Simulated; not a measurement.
# CoAg5, PBE: a self-consistent calculation at fixed positions

Program: an electronic-structure code (development build), plane waves with its own PAW datasets. The cell is a known structure type with other elements put in, at an estimated volume. It was generated, and needn't be a real material.

## Input

Lengths are in Å, energies in eV and positions fractional. Keys for the starting density, mixing and convergence are left out.

```yaml
crystal:
  lattice:
    - [2.659696, 4.606725, 0.0]
    - [-2.659696, 4.606725, 0.0]
    - [0.0, 0.0, 4.297238]
  atoms:
    - { symbol: Co, position: [0.0, 0.0, 0.0] }
    - { symbol: Ag, position: [0.3333, 0.3334, 0.0] }
    - { symbol: Ag, position: [0.6666, 0.6667, 0.0] }
    - { symbol: Ag, position: [0.5, 0.5, 0.5] }
    - { symbol: Ag, position: [0.5, 0.0, 0.5] }
    - { symbol: Ag, position: [0.0, 0.5, 0.5] }
kpoints:
  mp_grid: { grid: [4, 4, 4], shift: [0.0, 0.0, 0.5] }
magnetization:
  spin_polarized: false
scf:
  occupations: { method: fermi_dirac }
  lower_state_search: "off"
hamiltonian:
  pseudopotentials: { kind: paw }
  xc: pbe
basis:
  ecutwfc: 420
```

## Result

- Free energy: -43074.4644 eV per cell, -7179.0774 eV per atom (its zero depends on the PAW datasets)
- Energy extrapolated to zero smearing: -43074.3304 eV per cell
- Valence electrons: 112
- k-points at the start of the run: 14
- Spin: not polarised

Electrons near each atom are the smooth valence density's integral over a sphere (radii in Å: Co 1.39, Ag 1.40). The spheres may overlap, only waves up to 11 Å⁻¹ are summed, and the values aren't ionic charges.

| Atom | Electrons |
|---|---|
| Co 1 | 15.88 |
| Ag 2 | 18.29 |
| Ag 3 | 18.29 |
| Ag 4 | 18.31 |
| Ag 5 | 18.32 |
| Ag 6 | 18.32 |

Long-wave Fourier components of the smooth valence density, as its integral over the cell times exp(-iG·r), in electrons:

| h k l | d, Å | Re | Im |
|---|---|---|---|
| 0 1 0 | 4.607 | -16.8 | 0.00 |
| 1 0 0 | 4.607 | -16.8 | 0.00 |
| 1 1 0 | 4.607 | -16.7 | 0.00 |
| 0 0 1 | 4.297 | -0.89 | 0.00 |
| 0 1 1 | 3.142 | 12.8 | 0.00 |
| 0 1 -1 | 3.142 | 12.8 | 0.00 |
| 1 0 1 | 3.142 | 12.8 | 0.00 |
| 1 0 -1 | 3.142 | 12.8 | 0.00 |
| 1 1 1 | 3.142 | 12.8 | 0.00 |
| 1 1 -1 | 3.142 | 12.8 | 0.00 |
| 1 -1 0 | 2.660 | 23.2 | 0.01 |
| 1 2 0 | 2.660 | 23.2 | -0.01 |
| 2 1 0 | 2.660 | 23.2 | 0.01 |
| 0 2 0 | 2.303 | 30.6 | 0.01 |

This state isn't known to be the ground state.
